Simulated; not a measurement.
# Ba2BiSbO6, r2SCAN: a self-consistent calculation at fixed positions

Program: an electronic-structure code (development build), plane waves with its own PAW datasets. The cell is a slab in vacuum. It was generated, and needn't be a real material.

## Input

Lengths are in Å, energies in eV and positions fractional. Keys for the starting density, mixing and convergence are left out.

```yaml
crystal:
  lattice:
    - [6.059301, 0.0, 0.0]
    - [-3.128433, 5.340353, 0.0]
    - [0.0, 0.0, 16.044875]
  atoms:
    - { symbol: Ba, position: [0.642595, 0.392001, 0.112321] }
    - { symbol: Ba, position: [0.957048, 0.053038, 0.266605] }
    - { symbol: Bi, position: [0.961651, 0.042814, 0.036578] }
    - { symbol: Sb, position: [0.296699, 0.713757, 0.192037] }
    - { symbol: O, position: [0.193614, 0.918056, 0.118169] }
    - { symbol: O, position: [0.393001, 0.510029, 0.260397] }
    - { symbol: O, position: [0.118382, 0.421133, 0.108574] }
    - { symbol: O, position: [0.613651, 0.840145, 0.125731] }
    - { symbol: O, position: [0.460439, 0.008104, 0.272084] }
    - { symbol: O, position: [0.961773, 0.578011, 0.255349] }
kpoints:
  mp_grid: { grid: [4, 4, 1], shift: [0.5, 0.0, 0.0] }
magnetization:
  spin_polarized: false
scf:
  occupations: { method: fermi_dirac, width: 0.066 }
  lower_state_search: "off"
hamiltonian:
  pseudopotentials: { kind: paw }
  xc: r2scan
basis:
  ecutwfc: 500
```

## Result

- Free energy: -34250.7145 eV per cell, -3425.0714 eV per atom (its zero depends on the PAW datasets)
- Energy extrapolated to zero smearing: -34250.6797 eV per cell
- Valence electrons: 86
- k-points at the start of the run: 8
- Spin: not polarised

Electrons near each atom are the smooth valence density's integral over a sphere (radii in Å: Ba 1.40, Bi 1.40, Sb 1.40, O 0.95). The spheres may overlap, only waves up to 11 Å⁻¹ are summed, and the values aren't ionic charges.

| Atom | Electrons |
|---|---|
| Ba 1 | 7.32 |
| Ba 2 | 7.30 |
| Bi 3 | 12.62 |
| Sb 4 | 13.72 |
| O 5 | 5.63 |
| O 6 | 5.62 |
| O 7 | 5.62 |
| O 8 | 5.67 |
| O 9 | 5.55 |
| O 10 | 5.57 |

Long-wave Fourier components of the smooth valence density, as its integral over the cell times exp(-iG·r), in electrons:

| h k l | d, Å | Re | Im |
|---|---|---|---|
| 0 0 1 | 16.045 | 37.3 | -62.7 |
| 0 0 2 | 8.022 | -20.9 | -36.0 |
| 0 0 3 | 5.348 | -8.99 | 1.80 |
| 0 1 0 | 5.340 | 7.44 | 9.87 |
| 1 -1 0 | 5.312 | -2.26 | 12.4 |
| 1 0 0 | 5.228 | 7.30 | -10.8 |
| 0 1 1 | 5.067 | 18.6 | 1.51 |
| 0 1 -1 | 5.067 | -4.48 | 1.47 |
| 1 -1 1 | 5.043 | 12.6 | 15.0 |
| 1 -1 -1 | 5.043 | -3.29 | -2.21 |
| 1 0 1 | 4.971 | -3.27 | -0.94 |
| 1 0 -1 | 4.971 | 20.2 | -2.33 |
| 0 1 2 | 4.446 | 16.7 | -12.1 |
| 0 1 -2 | 4.446 | 2.23 | -12.3 |

This state isn't known to be the ground state.
